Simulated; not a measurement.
# Os2Bi2, r2SCAN: a self-consistent calculation at fixed positions

Program: an electronic-structure code (development build), plane waves with its own PAW datasets. The cell is a known structure type with other elements put in, at an estimated volume. It was generated, and needn't be a real material.

## Input

Lengths are in Å, energies in eV and positions fractional. Keys for the starting density, mixing and convergence are left out.

```yaml
crystal:
  lattice:
    - [4.061667, 0.0, 0.0]
    - [-2.030833, 3.517509, 0.0]
    - [0.0, 0.0, 5.618275]
  atoms:
    - { symbol: Os, position: [0.0, 0.0, 0.0] }
    - { symbol: Os, position: [0.0, 0.0, 0.5] }
    - { symbol: Bi, position: [0.33333, 0.66667, 0.25] }
    - { symbol: Bi, position: [0.66666, 0.33333, 0.75] }
kpoints:
  mp_grid: { grid: [5, 5, 3], shift: [0.0, 0.0, 0.5] }
magnetization:
  spin_polarized: false
scf:
  occupations: { method: fermi_dirac }
  lower_state_search: "off"
hamiltonian:
  pseudopotentials: { kind: paw }
  xc: r2scan
basis:
  ecutwfc: 500
```

## Result

- Free energy: -47613.8742 eV per cell, -11903.4686 eV per atom (its zero depends on the PAW datasets)
- Energy extrapolated to zero smearing: -47613.8231 eV per cell
- Valence electrons: 62
- k-points at the start of the run: 10
- Spin: not polarised

Electrons near each atom are the smooth valence density's integral over a sphere (radii in Å: Os 1.40, Bi 1.40). The spheres may overlap, only waves up to 11 Å⁻¹ are summed, and the values aren't ionic charges.

| Atom | Electrons |
|---|---|
| Os 1 | 15.06 |
| Os 2 | 15.06 |
| Bi 3 | 13.12 |
| Bi 4 | 13.12 |

Long-wave Fourier components of the smooth valence density, as its integral over the cell times exp(-iG·r), in electrons:

| h k l | d, Å | Re | Im |
|---|---|---|---|
| 0 1 0 | 3.518 | 11.9 | 0.00 |
| 1 0 0 | 3.518 | 11.9 | 0.00 |
| 1 -1 0 | 3.518 | 11.9 | 0.00 |
| 0 1 1 | 2.981 | 13.5 | 0.00 |
| 0 1 -1 | 2.981 | -13.5 | 0.00 |
| 1 0 1 | 2.981 | -13.5 | 0.00 |
| 1 0 -1 | 2.981 | 13.5 | 0.00 |
| 1 -1 1 | 2.981 | 13.5 | 0.00 |
| 1 -1 -1 | 2.981 | -13.5 | 0.00 |
| 0 0 2 | 2.809 | 2.48 | 0.00 |
| 0 1 2 | 2.195 | 17.2 | 0.00 |
| 0 1 -2 | 2.195 | 17.2 | 0.00 |
| 1 0 2 | 2.195 | 17.2 | 0.00 |
| 1 0 -2 | 2.195 | 17.2 | 0.00 |

This state isn't known to be the ground state.
